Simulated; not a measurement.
# SiCl5, r2SCAN: a self-consistent calculation at fixed positions

Program: an electronic-structure code (development build), plane waves with its own PAW datasets. The system is an isolated atom, molecule or cluster in a periodic box.

## Input

Lengths are in Å, energies in eV and positions fractional. Keys for the starting density, mixing and convergence are left out.

```yaml
crystal:
  lattice:
    - [12.109232, 0.0, 0.0]
    - [0.0, 12.109232, 0.0]
    - [0.0, 0.0, 12.109232]
  atoms:
    - { symbol: Si, position: [0.5, 0.5, 0.5] }
    - { symbol: Cl, position: [0.664618282, 0.5, 0.5] }
    - { symbol: Cl, position: [0.417690859, 0.642563614, 0.5] }
    - { symbol: Cl, position: [0.417690859, 0.357436386, 0.5] }
    - { symbol: Cl, position: [0.5, 0.5, 0.664618282] }
    - { symbol: Cl, position: [0.5, 0.5, 0.335381718] }
kpoints:
  mp_grid: { grid: [1, 1, 1], shift: [0.0, 0.0, 0.0] }
magnetization:
  spin_polarized: true
scf:
  occupations: { method: fermi_dirac }
hamiltonian:
  pseudopotentials: { kind: paw }
  xc: r2scan
basis:
  ecutwfc: 500
```

## Result

- Free energy: -6061.0754 eV per cell, -1010.1792 eV per atom (its zero depends on the PAW datasets)
- Energy extrapolated to zero smearing: -6060.9997 eV per cell
- Valence electrons: 39
- k-points at the start of the run: 1
- Spin: collinear
- Total spin moment of the cell: about 0.9 μB

Electrons near each atom are the smooth valence density's integral over a sphere (radii in Å: Si 1.40, Cl 1.28). The spheres may overlap, only waves up to 11 Å⁻¹ are summed, and the values aren't ionic charges. The spin moments are the program's own, from other spheres that don't overlap.

| Atom | Electrons | Spin moment, μB |
|---|---|---|
| Si 1 | 5.43 | -0.01 |
| Cl 2 | 6.33 | 0.10 |
| Cl 3 | 6.33 | 0.10 |
| Cl 4 | 6.33 | 0.10 |
| Cl 5 | 6.34 | 0.15 |
| Cl 6 | 6.34 | 0.15 |

Long-wave Fourier components of the smooth valence density, as its integral over the cell times exp(-iG·r), in electrons:

| h k l | d, Å | Re | Im |
|---|---|---|---|
| 0 0 1 | 12.109 | -30.6 | 0.00 |
| 0 1 0 | 12.109 | -32.1 | 0.00 |
| 1 0 0 | 12.109 | -32.1 | -0.86 |
| 0 1 1 | 8.562 | 24.3 | 0.00 |
| 0 1 -1 | 8.562 | 24.3 | 0.00 |
| 1 0 1 | 8.562 | 24.3 | 0.82 |
| 1 0 -1 | 8.562 | 24.3 | 0.82 |
| 1 1 0 | 8.562 | 26.4 | -1.54 |
| 1 -1 0 | 8.562 | 26.4 | -1.54 |
| 1 1 1 | 6.991 | -19.1 | 1.47 |
| 1 1 -1 | 6.991 | -19.1 | 1.47 |
| 1 -1 1 | 6.991 | -19.1 | 1.47 |
| 1 -1 -1 | 6.991 | -19.1 | 1.47 |
| 0 0 2 | 6.055 | 14.7 | 0.00 |

This state isn't known to be the ground state.
